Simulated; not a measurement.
# Hg6ZnV2, PBE: a self-consistent calculation at fixed positions

Program: an electronic-structure code (development build), plane waves with its own PAW datasets. The cell is a known structure type with other elements put in, then strained and with its atoms displaced. It was generated, and needn't be a real material.

## Input

Lengths are in Å, energies in eV and positions fractional. Keys for the starting density, mixing and convergence are left out.

```yaml
crystal:
  lattice:
    - [-0.074527, 4.587741, -0.044632]
    - [6.336232, -2.391542, 0.011706]
    - [3.305588, 0.026358, -8.295811]
  atoms:
    - { symbol: Hg, position: [2.9e-05, 0.941409, 0.71497] }
    - { symbol: Hg, position: [0.060303, 0.06269, 0.284904] }
    - { symbol: Hg, position: [0.698178, 0.381846, 0.432968] }
    - { symbol: Hg, position: [0.318957, 0.609468, 0.566142] }
    - { symbol: Hg, position: [0.70134, 0.313311, 0.886294] }
    - { symbol: Hg, position: [0.399426, 0.692408, 0.109259] }
    - { symbol: Zn, position: [0.011239, 0.003464, 0.998417] }
    - { symbol: V, position: [0.831479, 0.614508, 0.654346] }
    - { symbol: V, position: [0.211194, 0.382873, 0.346824] }
kpoints:
  mp_grid: { grid: [4, 3, 2], shift: [0.0, 0.0, 0.5] }
magnetization:
  spin_polarized: false
scf:
  occupations: { method: fermi_dirac }
  lower_state_search: "off"
hamiltonian:
  pseudopotentials: { kind: paw }
  xc: pbe
basis:
  ecutwfc: 420
```

## Result

- Free energy: -92015.1511 eV per cell, -10223.9057 eV per atom (its zero depends on the PAW datasets)
- Energy extrapolated to zero smearing: -92015.0042 eV per cell
- Valence electrons: 158
- k-points at the start of the run: 12
- Spin: not polarised

Electrons near each atom are the smooth valence density's integral over a sphere (radii in Å: Hg 1.40, Zn 1.40, V 1.40). The spheres may overlap, only waves up to 11 Å⁻¹ are summed, and the values aren't ionic charges.

| Atom | Electrons |
|---|---|
| Hg 1 | 18.66 |
| Hg 2 | 18.67 |
| Hg 3 | 18.79 |
| Hg 4 | 18.79 |
| Hg 5 | 18.70 |
| Hg 6 | 18.68 |
| Zn 7 | 11.09 |
| V 8 | 12.73 |
| V 9 | 12.72 |

Long-wave Fourier components of the smooth valence density, as its integral over the cell times exp(-iG·r), in electrons:

| h k l | d, Å | Re | Im |
|---|---|---|---|
| 0 0 1 | 8.289 | -16.2 | 0.46 |
| 0 1 1 | 5.926 | 13.9 | 0.52 |
| 0 1 0 | 5.845 | -13.2 | -1.27 |
| 1 -1 0 | 4.323 | 20.6 | -1.07 |
| 1 0 0 | 4.217 | 18.4 | -1.18 |
| 0 1 2 | 4.197 | 32.5 | 0.50 |
| 0 0 2 | 4.144 | 0.51 | 0.48 |
| 0 1 -1 | 4.111 | 36.3 | 1.44 |
| 1 -1 -1 | 4.036 | -28.1 | 11.4 |
| 1 0 1 | 4.013 | -27.6 | 12.0 |
| 1 -1 1 | 3.658 | 20.6 | -2.72 |
| 1 0 -1 | 3.547 | 19.5 | -2.60 |
| 1 0 2 | 3.209 | -46.8 | 9.64 |
| 1 -1 -2 | 3.188 | -46.0 | 11.2 |

This state isn't known to be the ground state.
